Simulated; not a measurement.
# CdNi3N, revPBE0: a self-consistent calculation at fixed positions

Program: an electronic-structure code (development build), plane waves with its own PAW datasets. The cell matches entry 1563188 of the Crystallography Open Database, at 1.027 times its volume per atom.

## Input

Lengths are in Å, energies in eV and positions fractional. Keys for the starting density, mixing and convergence are left out.

```yaml
crystal:
  lattice:
    - [3.882306, 0.0, 0.0]
    - [0.0, 3.882306, 0.0]
    - [0.0, 0.0, 3.882306]
  atoms:
    - { symbol: Cd, position: [0.0, 0.0, 0.0] }
    - { symbol: Ni, position: [0.0, 0.5, 0.5], spin: 2.0 }
    - { symbol: Ni, position: [0.5, 0.0, 0.5], spin: 2.0 }
    - { symbol: Ni, position: [0.5, 0.5, 0.0], spin: 2.0 }
    - { symbol: "N", position: [0.5, 0.5, 0.5] }
kpoints:
  mp_grid: { grid: [5, 5, 5], shift: [0, 0, 0] }
magnetization:
  spin_polarized: true
scf:
  occupations: { method: fermi_dirac }
hamiltonian:
  pseudopotentials: { kind: paw }
  xc: revpbe0
basis:
  ecutwfc: 420
```

## Result

- Free energy: -26168.6365 eV per cell, -5233.7273 eV per atom (its zero depends on the PAW datasets)
- Energy extrapolated to zero smearing: -26168.6284 eV per cell
- Valence electrons: 79
- k-points at the start of the run: 10
- Spin: collinear
- Total spin moment of the cell: about 1.3 μB

Electrons near each atom are the smooth valence density's integral over a sphere (radii in Å: Cd 1.40, Ni 1.38, N 1.02). The spheres may overlap, only waves up to 11 Å⁻¹ are summed, and the values aren't ionic charges. The spin moments are the program's own, from other spheres that don't overlap.

| Atom | Electrons | Spin moment, μB |
|---|---|---|
| Cd 1 | 18.90 | -0.04 |
| Ni 2 | 18.03 | 0.53 |
| Ni 3 | 18.03 | 0.53 |
| Ni 4 | 18.03 | 0.53 |
| N 5 | 5.08 | -0.23 |

Long-wave Fourier components of the smooth valence density, as its integral over the cell times exp(-iG·r), in electrons:

| h k l | d, Å | Re | Im |
|---|---|---|---|
| 0 0 1 | 3.882 | -3.48 | 0.00 |
| 0 1 0 | 3.882 | -3.48 | 0.00 |
| 1 0 0 | 3.882 | -3.48 | 0.00 |
| 0 1 1 | 2.745 | 2.64 | 0.00 |
| 0 1 -1 | 2.745 | 2.64 | 0.00 |
| 1 0 1 | 2.745 | 2.64 | 0.00 |
| 1 0 -1 | 2.745 | 2.64 | 0.00 |
| 1 1 0 | 2.745 | 2.64 | 0.00 |
| 1 -1 0 | 2.745 | 2.64 | 0.00 |
| 1 1 1 | 2.241 | 42.5 | 0.00 |
| 1 1 -1 | 2.241 | 42.5 | 0.00 |
| 1 -1 1 | 2.241 | 42.5 | 0.00 |
| 1 -1 -1 | 2.241 | 42.5 | 0.00 |
| 0 0 2 | 1.941 | 41.7 | 0.00 |

This state isn't known to be the ground state.
